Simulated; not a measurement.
# Fe2Br2O2, a composed functional: a self-consistent calculation at fixed positions

Program: an electronic-structure code (development build), plane waves with its own PAW datasets. The cell is a known structure type with other elements put in, at an estimated volume. It was generated, and needn't be a real material.

## Input

Lengths are in Å, energies in eV and positions fractional. Keys for the starting density, mixing and convergence are left out.

```yaml
crystal:
  lattice:
    - [3.85659412, 0.0, 0.0]
    - [0.0, 7.8674526, 0.0]
    - [0.0, 0.0, 3.39380302]
  atoms:
    - { symbol: Fe, position: [0.0, 0.097, 0.5], spin: 4.0 }
    - { symbol: Fe, position: [0.5, 0.903, 0.0], spin: 4.0 }
    - { symbol: Br, position: [0.0, 0.305, 0.0] }
    - { symbol: Br, position: [0.5, 0.695, 0.5] }
    - { symbol: O, position: [0.0, 0.917, 0.0] }
    - { symbol: O, position: [0.5, 0.083, 0.5] }
kpoints:
  mp_grid: { grid: [5, 3, 5], shift: [0, 0, 0] }
magnetization:
  spin_polarized: true
scf:
  occupations: { method: cold, width: 0.2088 }
hamiltonian:
  pseudopotentials: { kind: paw }
  xc:
    exchange: pbe
    correlation: pbe
    exx: [{ coeff: 0.226, omega: 1.194 }, { coeff: 0.089 }]
basis:
  ecutwfc: 420
```

## Result

- Free energy: -15662.6400 eV per cell, -2610.4400 eV per atom (its zero depends on the PAW datasets)
- Energy extrapolated to zero smearing: -15662.6400 eV per cell
- Valence electrons: 58
- k-points at the start of the run: 18
- Spin: collinear
- Total spin moment of the cell: about 10.0 μB

Electrons near each atom are the smooth valence density's integral over a sphere (radii in Å: Fe 1.40, Br 1.40, O 0.95). The spheres may overlap, only waves up to 11 Å⁻¹ are summed, and the values aren't ionic charges. The spin moments are the program's own, from other spheres that don't overlap.

| Atom | Electrons | Spin moment, μB |
|---|---|---|
| Fe 1 | 15.77 | 3.78 |
| Fe 2 | 15.77 | 3.78 |
| Br 3 | 6.24 | 0.24 |
| Br 4 | 6.24 | 0.24 |
| O 5 | 5.73 | 0.46 |
| O 6 | 5.73 | 0.46 |

Long-wave Fourier components of the smooth valence density, as its integral over the cell times exp(-iG·r), in electrons:

| h k l | d, Å | Re | Im |
|---|---|---|---|
| 0 1 0 | 7.867 | 30.3 | 0.00 |
| 0 2 0 | 3.934 | 7.28 | 0.00 |
| 1 1 0 | 3.463 | 0.00 | -15.6 |
| 1 -1 0 | 3.463 | 0.00 | 15.6 |
| 0 1 1 | 3.116 | 0.00 | 11.8 |
| 0 1 -1 | 3.116 | 0.00 | 11.8 |
| 1 2 0 | 2.754 | 0.00 | -9.77 |
| 1 -2 0 | 2.754 | 0.00 | 9.77 |
| 0 3 0 | 2.623 | -1.66 | 0.00 |
| 0 2 1 | 2.570 | 0.00 | 28.6 |
| 0 2 -1 | 2.570 | 0.00 | 28.6 |
| 1 0 1 | 2.548 | -8.30 | 0.00 |
| 1 0 -1 | 2.548 | -8.30 | 0.00 |
| 1 1 1 | 2.424 | -10.6 | 0.00 |

This state isn't known to be the ground state.
